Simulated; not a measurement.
# C8Ca4, r2SCAN: a self-consistent calculation at fixed positions

Program: an electronic-structure code (development build), plane waves with its own PAW datasets. The cell is strained, with displaced atoms. It was generated, and needn't be a real material.

## Input

Lengths are in Å, energies in eV and positions fractional. Keys for the starting density, mixing and convergence are left out.

```yaml
crystal:
  lattice:
    - [4.19375456, 5.85057867, -0.00739675]
    - [4.14110144, -5.8276782, 0.06066237]
    - [0.14589958, 0.25327883, -3.84544758]
  atoms:
    - { symbol: C, position: [0.31578618, 0.06320461, 0.79923879] }
    - { symbol: C, position: [0.68547096, 0.94655334, 0.18356908] }
    - { symbol: Ca, position: [0.51618387, 0.23614548, 0.29244006] }
    - { symbol: Ca, position: [0.47746704, 0.75644104, 0.69931346] }
    - { symbol: Ca, position: [0.96908135, 0.76780895, 0.21907888] }
    - { symbol: Ca, position: [0.02183939, 0.23736483, 0.80451183] }
    - { symbol: C, position: [0.2046837, 0.94069471, 0.65636645] }
    - { symbol: C, position: [0.81420916, 0.06300778, 0.29794631] }
    - { symbol: C, position: [0.73671, 0.43552634, 0.67183872] }
    - { symbol: C, position: [0.24778291, 0.55942962, 0.32398214] }
    - { symbol: C, position: [0.7492011, 0.56280111, 0.8074197] }
    - { symbol: C, position: [0.25157548, 0.42313799, 0.19806208] }
kpoints:
  mp_grid: { grid: [3, 3, 5], shift: [0.5, 0.5, 0.5] }
magnetization:
  spin_polarized: false
scf:
  occupations: { method: gaussian, width: 0.2421 }
  lower_state_search: "off"
hamiltonian:
  pseudopotentials: { kind: paw }
  xc: r2scan
total_charge: 2
basis:
  ecutwfc: 500
```

## Result

- Free energy: -9301.9020 eV per cell, -775.1585 eV per atom (its zero depends on the PAW datasets)
- Energy extrapolated to zero smearing: -9301.7948 eV per cell
- Valence electrons: 70
- k-points at the start of the run: 23
- Spin: not polarised

Electrons near each atom are the smooth valence density's integral over a sphere (radii in Å: C 1.06, Ca 1.40). The spheres may overlap, only waves up to 11 Å⁻¹ are summed, and the values aren't ionic charges.

| Atom | Electrons |
|---|---|
| C 1 | 4.50 |
| C 2 | 4.52 |
| Ca 3 | 8.42 |
| Ca 4 | 8.37 |
| Ca 5 | 8.34 |
| Ca 6 | 8.37 |
| C 7 | 4.49 |
| C 8 | 4.53 |
| C 9 | 4.84 |
| C 10 | 4.62 |
| C 11 | 4.84 |
| C 12 | 4.63 |

Long-wave Fourier components of the smooth valence density, as its integral over the cell times exp(-iG·r), in electrons:

| h k l | d, Å | Re | Im |
|---|---|---|---|
| 1 0 0 | 6.792 | -0.90 | 0.02 |
| 0 1 0 | 6.760 | 2.95 | -0.72 |
| 1 -1 0 | 5.824 | 1.21 | -0.03 |
| 1 1 0 | 4.165 | -0.46 | -0.10 |
| 0 0 1 | 3.845 | -1.49 | -0.71 |
| 2 -1 0 | 3.526 | 9.09 | 1.12 |
| 1 -2 0 | 3.513 | -0.61 | -0.32 |
| 1 0 1 | 3.446 | 7.81 | 0.32 |
| 2 0 0 | 3.396 | 4.92 | 1.17 |
| 0 2 0 | 3.380 | -9.36 | -0.10 |
| 0 1 -1 | 3.365 | 0.74 | -0.49 |
| 1 -1 1 | 3.320 | -0.69 | 0.84 |
| 0 1 1 | 3.319 | 0.05 | -2.13 |
| 1 0 -1 | 3.254 | 2.51 | 1.73 |

This state isn't known to be the ground state.
